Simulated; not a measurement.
# Bi4La2Au2, r2SCAN: a self-consistent calculation at fixed positions

Program: an electronic-structure code (development build), plane waves with its own PAW datasets. The cell is a known structure type with other elements put in, at an estimated volume. It was generated, and needn't be a real material.

## Input

Lengths are in Å, energies in eV and positions fractional. Keys for the starting density, mixing and convergence are left out.

```yaml
crystal:
  lattice:
    - [4.633468, 0.0, 0.0]
    - [0.0, 4.633468, 0.0]
    - [0.0, 0.0, 9.820052]
  atoms:
    - { symbol: Bi, position: [0.25, 0.25, 0.8153] }
    - { symbol: Bi, position: [0.75, 0.75, 0.1847] }
    - { symbol: La, position: [0.75, 0.75, 0.7635] }
    - { symbol: La, position: [0.25, 0.25, 0.2365] }
    - { symbol: Bi, position: [0.75, 0.25, 0.5] }
    - { symbol: Bi, position: [0.25, 0.75, 0.5] }
    - { symbol: Au, position: [0.75, 0.25, 0.0] }
    - { symbol: Au, position: [0.25, 0.75, 0.0] }
kpoints:
  mp_grid: { grid: [4, 4, 2], shift: [0.5, 0.5, 0.5] }
magnetization:
  spin_polarized: false
scf:
  occupations: { method: cold, width: 0.0309 }
  lower_state_search: "off"
hamiltonian:
  pseudopotentials: { kind: paw }
  xc: r2scan
basis:
  ecutwfc: 500
```

## Result

- Free energy: -88506.0852 eV per cell, -11063.2606 eV per atom (its zero depends on the PAW datasets)
- Energy extrapolated to zero smearing: -88506.0852 eV per cell
- Valence electrons: 120
- k-points at the start of the run: 3
- Spin: not polarised

Electrons near each atom are the smooth valence density's integral over a sphere (radii in Å: Bi 1.40, La 1.40, Au 1.40). The spheres may overlap, only waves up to 11 Å⁻¹ are summed, and the values aren't ionic charges.

| Atom | Electrons |
|---|---|
| Bi 1 | 12.98 |
| Bi 2 | 12.98 |
| La 3 | 8.21 |
| La 4 | 8.21 |
| Bi 5 | 12.90 |
| Bi 6 | 12.90 |
| Au 7 | 17.92 |
| Au 8 | 17.92 |

Long-wave Fourier components of the smooth valence density, as its integral over the cell times exp(-iG·r), in electrons:

| h k l | d, Å | Re | Im |
|---|---|---|---|
| 0 0 1 | 9.820 | 21.0 | 0.00 |
| 0 0 2 | 4.910 | 24.6 | 0.00 |
| 0 1 1 | 4.190 | 6.95 | 0.00 |
| 0 1 -1 | 4.190 | -6.95 | 0.00 |
| 1 0 1 | 4.190 | 6.95 | 0.00 |
| 1 0 -1 | 4.190 | -6.95 | 0.00 |
| 0 1 2 | 3.370 | 11.4 | 0.00 |
| 0 1 -2 | 3.370 | -11.4 | 0.00 |
| 1 0 2 | 3.370 | 11.4 | 0.00 |
| 1 0 -2 | 3.370 | -11.4 | 0.00 |
| 1 1 0 | 3.276 | 16.3 | 0.00 |
| 1 -1 0 | 3.276 | -16.3 | 0.00 |
| 0 0 3 | 3.273 | -10.6 | 0.00 |
| 1 1 1 | 3.108 | 0.55 | 0.00 |

This state isn't known to be the ground state.
